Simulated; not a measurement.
# K2InBr5, PBE: a self-consistent calculation at fixed positions

Program: an electronic-structure code (development build), plane waves with its own PAW datasets. The cell is a known structure type with other elements put in, at an estimated volume. It was generated, and needn't be a real material.

## Input

Lengths are in Å, energies in eV and positions fractional. Keys for the starting density, mixing and convergence are left out.

```yaml
crystal:
  lattice:
    - [7.145253, 0.0, 0.0]
    - [0.0, 7.145253, 0.0]
    - [0.0, 0.0, 4.430895]
  atoms:
    - { symbol: K, position: [0.0, 0.5, 0.5] }
    - { symbol: K, position: [0.5, 0.0, 0.5] }
    - { symbol: In, position: [0.0, 0.0, 0.0] }
    - { symbol: Br, position: [0.0, 0.0, 0.5] }
    - { symbol: Br, position: [0.219, 0.219, 0.0] }
    - { symbol: Br, position: [0.781, 0.219, 0.0] }
    - { symbol: Br, position: [0.781, 0.781, 0.0] }
    - { symbol: Br, position: [0.219, 0.781, 0.0] }
kpoints:
  mp_grid: { grid: [3, 3, 4], shift: [0.0, 0.0, 0.0] }
magnetization:
  spin_polarized: false
scf:
  occupations: { method: cold, width: 0.0961 }
  lower_state_search: "off"
hamiltonian:
  pseudopotentials: { kind: paw }
  xc: pbe
basis:
  ecutwfc: 420
```

## Result

- Free energy: -22589.2155 eV per cell, -2823.6519 eV per atom (its zero depends on the PAW datasets)
- Energy extrapolated to zero smearing: -22589.2155 eV per cell
- Valence electrons: 66
- k-points at the start of the run: 9
- Spin: not polarised

Electrons near each atom are the smooth valence density's integral over a sphere (radii in Å: K 1.40, In 1.40, Br 1.40). The spheres may overlap, only waves up to 11 Å⁻¹ are summed, and the values aren't ionic charges.

| Atom | Electrons |
|---|---|
| K 1 | 7.82 |
| K 2 | 7.82 |
| In 3 | 13.14 |
| Br 4 | 6.78 |
| Br 5 | 6.44 |
| Br 6 | 6.44 |
| Br 7 | 6.44 |
| Br 8 | 6.44 |

Long-wave Fourier components of the smooth valence density, as its integral over the cell times exp(-iG·r), in electrons:

| h k l | d, Å | Re | Im |
|---|---|---|---|
| 0 1 0 | 7.145 | 22.2 | 0.00 |
| 1 0 0 | 7.145 | 22.2 | 0.00 |
| 1 1 0 | 5.053 | 2.28 | 0.00 |
| 1 -1 0 | 5.053 | 2.28 | 0.00 |
| 0 0 1 | 4.431 | 10.9 | 0.00 |
| 0 1 1 | 3.766 | 7.92 | 0.00 |
| 0 1 -1 | 3.766 | 7.92 | 0.00 |
| 1 0 1 | 3.766 | 7.92 | 0.00 |
| 1 0 -1 | 3.766 | 7.92 | 0.00 |
| 0 2 0 | 3.573 | 9.77 | 0.00 |
| 2 0 0 | 3.573 | 9.77 | 0.00 |
| 1 1 1 | 3.331 | 16.2 | 0.00 |
| 1 1 -1 | 3.331 | 16.2 | 0.00 |
| 1 -1 1 | 3.331 | 16.2 | 0.00 |

This state isn't known to be the ground state.
